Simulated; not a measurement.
# InSmAg2, r2SCAN: a self-consistent calculation at fixed positions

Program: an electronic-structure code (development build), plane waves with its own PAW datasets. The cell matches entry 1509651 of the Crystallography Open Database, at 1.023 times its volume per atom.

## Input

Lengths are in Å, energies in eV and positions fractional. Keys for the starting density, mixing and convergence are left out.

```yaml
crystal:
  lattice:
    - [0.0, 3.527441, 3.527441]
    - [3.527441, 0.0, 3.527441]
    - [3.527441, 3.527441, 0.0]
  atoms:
    - { symbol: In, position: [0.0, 0.0, 0.0] }
    - { symbol: Sm, position: [0.5, 0.5, 0.5] }
    - { symbol: Ag, position: [0.25, 0.25, 0.25] }
    - { symbol: Ag, position: [0.75, 0.75, 0.75] }
kpoints:
  mp_grid: { grid: [5, 5, 5], shift: [0.0, 0.0, 0.0] }
magnetization:
  spin_polarized: false
scf:
  occupations: { method: fermi_dirac }
  lower_state_search: standard
hamiltonian:
  pseudopotentials: { kind: paw }
  xc: r2scan
basis:
  ecutwfc: 500
```

## Result

- Free energy: -29074.2855 eV per cell, -7268.5714 eV per atom (its zero depends on the PAW datasets)
- Energy extrapolated to zero smearing: -29074.1809 eV per cell
- Valence electrons: 67
- k-points at the start of the run: 63 (the crystal's symmetry wasn't imposed)
- Spin: not polarised

Electrons near each atom are the smooth valence density's integral over a sphere (radii in Å: In 1.40, Sm 1.40, Ag 1.40). The spheres may overlap, only waves up to 11 Å⁻¹ are summed, and the values aren't ionic charges.

| Atom | Electrons |
|---|---|
| In 1 | 11.46 |
| Sm 2 | 13.72 |
| Ag 3 | 18.12 |
| Ag 4 | 18.12 |

Long-wave Fourier components of the smooth valence density, as its integral over the cell times exp(-iG·r), in electrons:

| h k l | d, Å | Re | Im |
|---|---|---|---|
| 0 0 1 | 4.073 | -1.57 | 0.00 |
| 0 1 0 | 4.073 | -1.57 | 0.00 |
| 1 0 0 | 4.073 | -1.57 | 0.00 |
| 1 1 1 | 4.073 | -1.57 | 0.00 |
| 0 1 1 | 3.527 | -9.51 | 0.00 |
| 1 0 1 | 3.527 | -9.51 | 0.00 |
| 1 1 0 | 3.527 | -9.51 | 0.00 |
| 0 1 -1 | 2.494 | 34.9 | 0.00 |
| 1 0 -1 | 2.494 | 34.9 | 0.00 |
| 1 1 2 | 2.494 | 34.9 | 0.00 |
| 1 2 1 | 2.494 | 34.9 | 0.00 |
| 1 -1 0 | 2.494 | 34.9 | 0.00 |
| 2 1 1 | 2.494 | 34.9 | 0.00 |
| 0 1 2 | 2.127 | -0.55 | 0.00 |

This state isn't known to be the ground state.
